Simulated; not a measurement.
# N4Be4Sr2Cr, a composed functional: a self-consistent calculation at fixed positions

Program: an electronic-structure code (development build), plane waves with its own PAW datasets. The cell is a crystal's, with a point defect. It was generated, and needn't be a real material.

## Input

Lengths are in Å, energies in eV and positions fractional. Keys for the starting density, mixing and convergence are left out.

```yaml
crystal:
  lattice:
    - [-2.906545, 2.886011, 3.68584]
    - [2.937998, -2.910523, 3.731082]
    - [2.975104, 2.979082, -3.705656]
  atoms:
    - { symbol: "N", position: [0.35711, 0.841455, 0.204143] }
    - { symbol: "N", position: [0.786659, 0.632593, 0.474916] }
    - { symbol: "N", position: [0.697106, 0.182091, 0.858628] }
    - { symbol: "N", position: [0.182338, 0.342526, 0.493929] }
    - { symbol: Be, position: [0.894936, 0.376883, 0.266759] }
    - { symbol: Be, position: [0.391671, 0.126245, 0.477453] }
    - { symbol: Be, position: [0.12016, 0.583989, 0.704268] }
    - { symbol: Be, position: [0.587811, 0.86831, 0.477857] }
    - { symbol: Sr, position: [0.267814, 0.242989, 0.020475] }
    - { symbol: Sr, position: [0.767383, 0.755989, 0.000586] }
    - { symbol: Cr, position: [0.732027, 0.248902, 0.505018] }
kpoints:
  mp_grid: { grid: [4, 4, 4], shift: [0.0, 0.5, 0.0] }
magnetization:
  spin_polarized: false
scf:
  occupations: { method: fermi_dirac }
  lower_state_search: "off"
hamiltonian:
  pseudopotentials: { kind: paw }
  xc: { exchange: r2scan, correlation: pbe }
basis:
  ecutwfc: 500
```

## Result

- Free energy: -12407.5387 eV per cell, -1127.9581 eV per atom (its zero depends on the PAW datasets)
- Energy extrapolated to zero smearing: -12407.4624 eV per cell
- Valence electrons: 62
- k-points at the start of the run: 32
- Spin: not polarised

Electrons near each atom are the smooth valence density's integral over a sphere (radii in Å: N 1.02, Be 1.31, Sr 1.40, Cr 1.40). The spheres may overlap, only waves up to 11 Å⁻¹ are summed, and the values aren't ionic charges.

| Atom | Electrons |
|---|---|
| N 1 | 5.15 |
| N 2 | 4.94 |
| N 3 | 4.91 |
| N 4 | 5.08 |
| Be 5 | 3.68 |
| Be 6 | 4.13 |
| Be 7 | 3.31 |
| Be 8 | 4.15 |
| Sr 9 | 8.17 |
| Sr 10 | 8.14 |
| Cr 11 | 14.03 |

Long-wave Fourier components of the smooth valence density, as its integral over the cell times exp(-iG·r), in electrons:

| h k l | d, Å | Re | Im |
|---|---|---|---|
| 0 1 0 | 4.643 | -0.74 | -12.8 |
| 0 1 -1 | 4.615 | 1.20 | 11.4 |
| 1 0 -1 | 4.603 | 4.20 | -11.4 |
| 1 0 0 | 4.585 | -2.88 | 12.4 |
| 0 0 1 | 4.213 | -5.60 | -2.53 |
| 1 -1 0 | 4.115 | -4.64 | -1.37 |
| 1 1 -1 | 3.708 | -2.83 | -1.06 |
| 1 -1 -1 | 2.956 | 12.1 | 0.64 |
| 1 -1 1 | 2.932 | 11.2 | -0.34 |
| 1 1 0 | 2.785 | -3.43 | 0.03 |
| 1 1 -2 | 2.782 | -4.37 | 2.41 |
| 0 2 -1 | 2.770 | -4.67 | -0.71 |
| 2 0 -1 | 2.740 | -2.40 | 5.00 |
| 0 1 1 | 2.511 | 8.90 | 7.18 |

This state isn't known to be the ground state.
